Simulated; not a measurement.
# CdF2, Hartree-Fock: a self-consistent calculation at fixed positions

Program: an electronic-structure code (development build), plane waves with its own PAW datasets. The cell is strained, with displaced atoms. It was generated, and needn't be a real material.

## Input

Lengths are in Å, energies in eV and positions fractional. Keys for the starting density, mixing and convergence are left out.

```yaml
crystal:
  lattice:
    - [0.019816, 2.592019, 2.671905]
    - [2.730101, -0.054879, 2.7466]
    - [2.760679, 2.697292, -0.085457]
  atoms:
    - { symbol: Cd, position: [0.997369, 0.983934, 0.007472] }
    - { symbol: F, position: [0.247199, 0.246458, 0.260724] }
    - { symbol: F, position: [0.756988, 0.753467, 0.74651] }
kpoints:
  mp_grid: { grid: [4, 3, 3], shift: [0, 0, 0] }
magnetization:
  spin_polarized: false
scf:
  occupations: { method: fermi_dirac, width: 0.0432 }
hamiltonian:
  pseudopotentials: { kind: paw }
  xc: hf
basis:
  ecutwfc: 420
```

## Result

The hybrid ran on the mesh above. Its free energy and density were then corrected to a 6×6×6 mesh, by adding the change that a PBE run showed between the two meshes.

- Free energy: -9798.5036 eV per cell, -3266.1679 eV per atom (its zero depends on the PAW datasets)
- Valence electrons: 34
- k-points at the start of the run: 19
- Spin: not polarised

Electrons near each atom are the smooth valence density's integral over a sphere (radii in Å: Cd 1.40, F 0.96). The spheres may overlap, only waves up to 11 Å⁻¹ are summed, and the values aren't ionic charges.

| Atom | Electrons |
|---|---|
| Cd 1 | 18.36 |
| F 2 | 6.85 |
| F 3 | 6.85 |

Long-wave Fourier components of the smooth valence density, as its integral over the cell times exp(-iG·r), in electrons:

| h k l | d, Å | Re | Im |
|---|---|---|---|
| 0 0 1 | 3.225 | 13.5 | -0.65 |
| 0 1 0 | 3.177 | 14.1 | 1.40 |
| 1 1 1 | 3.092 | 13.6 | 0.97 |
| 1 0 0 | 3.061 | 14.0 | 0.22 |
| 1 1 0 | 2.748 | 1.93 | 1.63 |
| 0 1 1 | 2.735 | 1.99 | 0.93 |
| 1 0 1 | 2.668 | 1.95 | 0.00 |
| 0 1 -1 | 1.974 | 17.2 | 1.55 |
| 1 0 -1 | 1.942 | 16.9 | 0.65 |
| 1 2 1 | 1.936 | 16.7 | 1.27 |
| 1 1 2 | 1.928 | 16.8 | -0.24 |
| 1 -1 0 | 1.893 | 16.4 | -0.84 |
| 2 1 1 | 1.860 | 16.0 | 0.39 |
| 1 1 -1 | 1.684 | 7.94 | 1.22 |

This state isn't known to be the ground state.
